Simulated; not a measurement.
# La2Cu2Sn2, a composed functional: a self-consistent calculation at fixed positions

Program: an electronic-structure code (development build), plane waves with its own PAW datasets. The cell is a known structure type with other elements put in, at an estimated volume. It was generated, and needn't be a real material.

## Input

Lengths are in Å, energies in eV and positions fractional. Keys for the starting density, mixing and convergence are left out.

```yaml
crystal:
  lattice:
    - [4.524981, 0.0, 0.0]
    - [-2.26249, 3.91875, 0.0]
    - [0.0, 0.0, 8.651042]
  atoms:
    - { symbol: La, position: [0.0, 0.0, 0.0] }
    - { symbol: La, position: [0.0, 0.0, 0.5] }
    - { symbol: Cu, position: [0.3333, 0.6667, 0.25] }
    - { symbol: Cu, position: [0.6666, 0.3333, 0.75] }
    - { symbol: Sn, position: [0.3333, 0.6667, 0.75] }
    - { symbol: Sn, position: [0.6666, 0.3333, 0.25] }
kpoints:
  mp_grid: { grid: [3, 3, 1], shift: [0, 0, 0] }
magnetization:
  spin_polarized: false
scf:
  occupations: { method: fermi_dirac }
hamiltonian:
  pseudopotentials: { kind: paw }
  xc: { preset: r2scan0, exx: 0.355 }
basis:
  ecutwfc: 500
```

## Result

The hybrid ran on the mesh above. Its free energy and density were then corrected to a 5×5×2 mesh, by adding the change that an r2SCAN run showed between the two meshes.

- Free energy: -37867.1004 eV per cell, -6311.1834 eV per atom (its zero depends on the PAW datasets)
- Valence electrons: 88
- k-points at the start of the run: 4
- Spin: not polarised

Electrons near each atom are the smooth valence density's integral over a sphere (radii in Å: La 1.40, Cu 1.40, Sn 1.40). The spheres may overlap, only waves up to 11 Å⁻¹ are summed, and the values aren't ionic charges.

| Atom | Electrons |
|---|---|
| La 1 | 8.01 |
| La 2 | 8.01 |
| Cu 3 | 18.55 |
| Cu 4 | 18.55 |
| Sn 5 | 12.50 |
| Sn 6 | 12.50 |

Long-wave Fourier components of the smooth valence density, as its integral over the cell times exp(-iG·r), in electrons:

| h k l | d, Å | Re | Im |
|---|---|---|---|
| 0 0 2 | 4.325 | -41.8 | 0.00 |
| 0 1 0 | 3.919 | -14.9 | 0.00 |
| 1 0 0 | 3.919 | -14.9 | -0.01 |
| 1 -1 0 | 3.919 | -14.9 | -0.01 |
| 0 1 1 | 3.570 | 10.8 | 0.00 |
| 0 1 -1 | 3.570 | -10.8 | 0.00 |
| 1 0 1 | 3.570 | -10.8 | 0.00 |
| 1 0 -1 | 3.570 | 10.8 | 0.00 |
| 1 -1 1 | 3.570 | 10.8 | 0.00 |
| 1 -1 -1 | 3.570 | -10.8 | 0.00 |
| 0 1 2 | 2.904 | 29.7 | 0.00 |
| 0 1 -2 | 2.904 | 29.7 | 0.00 |
| 1 0 2 | 2.904 | 29.8 | 0.01 |
| 1 0 -2 | 2.904 | 29.8 | 0.01 |

This state isn't known to be the ground state.
